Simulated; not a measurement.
# CaMg2Sb2, a composed functional: a self-consistent calculation at fixed positions

Program: an electronic-structure code (development build), plane waves with its own PAW datasets. The cell is a known structure type with other elements put in, at an estimated volume. It was generated, and needn't be a real material.

## Input

Lengths are in Å, energies in eV and positions fractional. Keys for the starting density, mixing and convergence are left out.

```yaml
crystal:
  lattice:
    - [2.249537, 3.896312, 0.0]
    - [-2.249537, 3.896312, 0.0]
    - [0.0, 0.0, 7.391335]
  atoms:
    - { symbol: Ca, position: [0.0, 0.0, 0.0] }
    - { symbol: Mg, position: [0.3333, 0.3334, 0.6342] }
    - { symbol: Mg, position: [0.6667, 0.6666, 0.3658] }
    - { symbol: Sb, position: [0.3333, 0.3334, 0.2507] }
    - { symbol: Sb, position: [0.6667, 0.6666, 0.7493] }
kpoints:
  mp_grid: { grid: [5, 5, 3], shift: [0.0, 0.0, 0.0] }
magnetization:
  spin_polarized: false
scf:
  occupations: { method: fermi_dirac }
  lower_state_search: "off"
hamiltonian:
  pseudopotentials: { kind: paw }
  xc:
    exchange: { pbe: { weight: 1.0, kappa: 0.701, mu: 0.2798 } }
    correlation: pbesol
basis:
  ecutwfc: 420
```

## Result

- Free energy: -18784.9211 eV per cell, -3756.9842 eV per atom (its zero depends on the PAW datasets)
- Energy extrapolated to zero smearing: -18784.9206 eV per cell
- Valence electrons: 60
- k-points at the start of the run: 24
- Spin: not polarised

Electrons near each atom are the smooth valence density's integral over a sphere (radii in Å: Ca 1.40, Mg 1.40, Sb 1.40). The spheres may overlap, only waves up to 11 Å⁻¹ are summed, and the values aren't ionic charges.

| Atom | Electrons |
|---|---|
| Ca 1 | 8.45 |
| Mg 2 | 9.05 |
| Mg 3 | 9.05 |
| Sb 4 | 13.41 |
| Sb 5 | 13.41 |

Long-wave Fourier components of the smooth valence density, as its integral over the cell times exp(-iG·r), in electrons:

| h k l | d, Å | Re | Im |
|---|---|---|---|
| 0 0 1 | 7.391 | -3.60 | 0.00 |
| 0 1 0 | 3.896 | -12.0 | 0.00 |
| 1 1 0 | 3.896 | -12.0 | 0.00 |
| 1 0 0 | 3.896 | -12.0 | 0.00 |
| 0 0 2 | 3.696 | -16.2 | 0.00 |
| 0 1 1 | 3.447 | 3.67 | 0.00 |
| 0 1 -1 | 3.447 | 18.9 | 0.00 |
| 1 1 1 | 3.447 | 18.9 | 0.00 |
| 1 1 -1 | 3.447 | 3.66 | 0.00 |
| 1 0 1 | 3.447 | 3.66 | 0.00 |
| 1 0 -1 | 3.447 | 18.9 | 0.00 |
| 0 1 2 | 2.681 | 2.47 | 0.00 |
| 0 1 -2 | 2.681 | 25.3 | 0.00 |
| 1 0 2 | 2.681 | 2.45 | 0.00 |

This state isn't known to be the ground state.
